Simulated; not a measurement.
# Mn2C2O6, r2SCAN: a self-consistent calculation at fixed positions

Program: an electronic-structure code (development build), plane waves with its own PAW datasets. The cell is a slab in vacuum. It was generated, and needn't be a real material.

## Input

Lengths are in Å, energies in eV and positions fractional. Keys for the starting density, mixing and convergence are left out.

```yaml
crystal:
  lattice:
    - [4.926458, 0.0, 0.0]
    - [-2.468812, 4.168575, 0.0]
    - [0.0, 0.0, 21.24433702]
  atoms:
    - { symbol: Mn, position: [0.884925, 0.114155, 0.46721522], spin: 4.5 }
    - { symbol: Mn, position: [0.251071, 0.8, 0.59989338], spin: -4.5 }
    - { symbol: C, position: [0.248493, 0.785071, 0.41039196], spin: 0.0 }
    - { symbol: C, position: [0.578249, 0.45136, 0.53782126], spin: 0.0 }
    - { symbol: O, position: [0.499059, 0.82317, 0.40356406], spin: 0.0 }
    - { symbol: O, position: [0.206476, 0.078285, 0.41091984], spin: 0.0 }
    - { symbol: O, position: [0.924908, 0.508301, 0.40010663], spin: 0.0 }
    - { symbol: O, position: [0.266442, 0.428141, 0.53567662], spin: 0.0 }
    - { symbol: O, position: [0.560491, 0.173709, 0.53515489], spin: 0.0 }
    - { symbol: O, position: [0.819144, 0.714049, 0.53319878], spin: 0.0 }
kpoints:
  mp_grid: { grid: [4, 4, 1], shift: [0.0, 0.5, 0.0] }
magnetization:
  spin_polarized: true
scf:
  occupations: { method: fermi_dirac, width: 0.1048 }
hamiltonian:
  pseudopotentials: { kind: paw }
  xc: r2scan
efield:
  axis: 3
  dipole_correction: true
basis:
  ecutwfc: 500
```

## Result

- Free energy: -11717.1335 eV per cell, -1171.7134 eV per atom (its zero depends on the PAW datasets)
- Energy extrapolated to zero smearing: -11717.0937 eV per cell
- Valence electrons: 74
- k-points at the start of the run: 8
- Spin: collinear
- Total spin moment of the cell: about -1.6 μB

Electrons near each atom are the smooth valence density's integral over a sphere (radii in Å: Mn 1.40, C 1.06, O 0.95). The spheres may overlap, only waves up to 11 Å⁻¹ are summed, and the values aren't ionic charges. The spin moments are the program's own, from other spheres that don't overlap.

| Atom | Electrons | Spin moment, μB |
|---|---|---|
| Mn 1 | 13.88 | 3.99 |
| Mn 2 | 13.62 | -4.32 |
| C 3 | 5.25 | 0.02 |
| C 4 | 5.55 | 0.00 |
| O 5 | 6.10 | 0.00 |
| O 6 | 5.60 | -0.23 |
| O 7 | 5.59 | -0.17 |
| O 8 | 5.73 | -0.03 |
| O 9 | 5.95 | -0.02 |
| O 10 | 6.04 | -0.01 |

Long-wave Fourier components of the smooth valence density, as the integral over the cell of the density times exp(-iG·r), in electrons:

| h k l | d, Å | Re | Im |
|---|---|---|---|
| 0 0 1 | 21.244 | -65.9 | -1.80 |
| 0 0 2 | 10.622 | 44.9 | 2.81 |
| 0 0 3 | 7.081 | -18.9 | -2.35 |
| 0 0 4 | 5.311 | -3.16 | 0.23 |
| 0 0 5 | 4.249 | 15.4 | 2.98 |
| 1 -1 0 | 4.244 | -10.9 | 1.86 |
| 1 0 0 | 4.239 | 4.29 | -6.78 |
| 0 1 0 | 4.169 | 8.90 | 5.85 |
| 1 -1 1 | 4.162 | 11.8 | -5.35 |
| 1 -1 -1 | 4.162 | 3.49 | -0.11 |
| 1 0 1 | 4.157 | 1.39 | 0.30 |
| 1 0 -1 | 4.157 | -9.51 | 7.59 |
| 0 1 1 | 4.091 | -12.7 | -4.97 |
| 0 1 -1 | 4.091 | -3.18 | -1.07 |

This state isn't known to be the ground state.
